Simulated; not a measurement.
# CoBr2, r2SCAN: a self-consistent calculation at fixed positions

Program: an electronic-structure code (development build), plane waves with its own PAW datasets. The cell is a known structure type with other elements put in, then strained and with its atoms displaced. It was generated, and needn't be a real material.

## Input

Lengths are in Å, energies in eV and positions fractional. Keys for the starting density, mixing and convergence are left out.

```yaml
crystal:
  lattice:
    - [1.071169, -3.608998, -0.003584]
    - [0.019842, 1.96999, -3.280891]
    - [6.578482, 0.031175, -0.021362]
  atoms:
    - { symbol: Co, position: [0.005029, 0.995888, 0.033374] }
    - { symbol: Br, position: [0.452498, 0.685681, 0.795238] }
    - { symbol: Br, position: [0.505458, 0.307751, 0.301073] }
kpoints:
  mp_grid: { grid: [6, 6, 3], shift: [0.5, 0.0, 0.0] }
magnetization:
  spin_polarized: false
scf:
  occupations: { method: gaussian, width: 0.1744 }
  lower_state_search: "off"
hamiltonian:
  pseudopotentials: { kind: paw }
  xc: r2scan
basis:
  ecutwfc: 500
```

## Result

- Free energy: -10717.2764 eV per cell, -3572.4255 eV per atom (its zero depends on the PAW datasets)
- Energy extrapolated to zero smearing: -10717.2236 eV per cell
- Valence electrons: 31
- k-points at the start of the run: 54
- Spin: not polarised

Electrons near each atom are the smooth valence density's integral over a sphere (radii in Å: Co 1.39, Br 1.40). The spheres may overlap, only waves up to 11 Å⁻¹ are summed, and the values aren't ionic charges.

| Atom | Electrons |
|---|---|
| Co 1 | 16.00 |
| Br 2 | 6.05 |
| Br 3 | 6.01 |

Long-wave Fourier components of the smooth valence density, as the integral over the cell of the density times exp(-iG·r), in electrons:

| h k l | d, Å | Re | Im |
|---|---|---|---|
| 0 0 1 | 6.216 | 15.0 | -3.21 |
| 0 1 0 | 3.281 | 10.5 | 0.28 |
| 1 -1 0 | 3.231 | 14.3 | -0.59 |
| 1 0 1 | 3.227 | 13.7 | -3.28 |
| 0 1 1 | 3.140 | 7.11 | -0.75 |
| 0 0 2 | 3.108 | 6.67 | -1.73 |
| 1 0 0 | 3.099 | 6.84 | -1.20 |
| 1 -1 1 | 3.086 | 6.51 | -2.25 |
| 0 1 -1 | 2.710 | 15.6 | 4.11 |
| 1 -1 -1 | 2.689 | 15.6 | 3.50 |
| 1 0 2 | 2.675 | 14.4 | -7.09 |
| 0 1 2 | 2.487 | 11.6 | -5.12 |
| 1 0 -1 | 2.469 | 10.5 | 1.71 |
| 1 -1 2 | 2.454 | 9.32 | -4.81 |

This state isn't known to be the ground state. Spin polarisation was switched off, and a magnetic state may lie much lower.
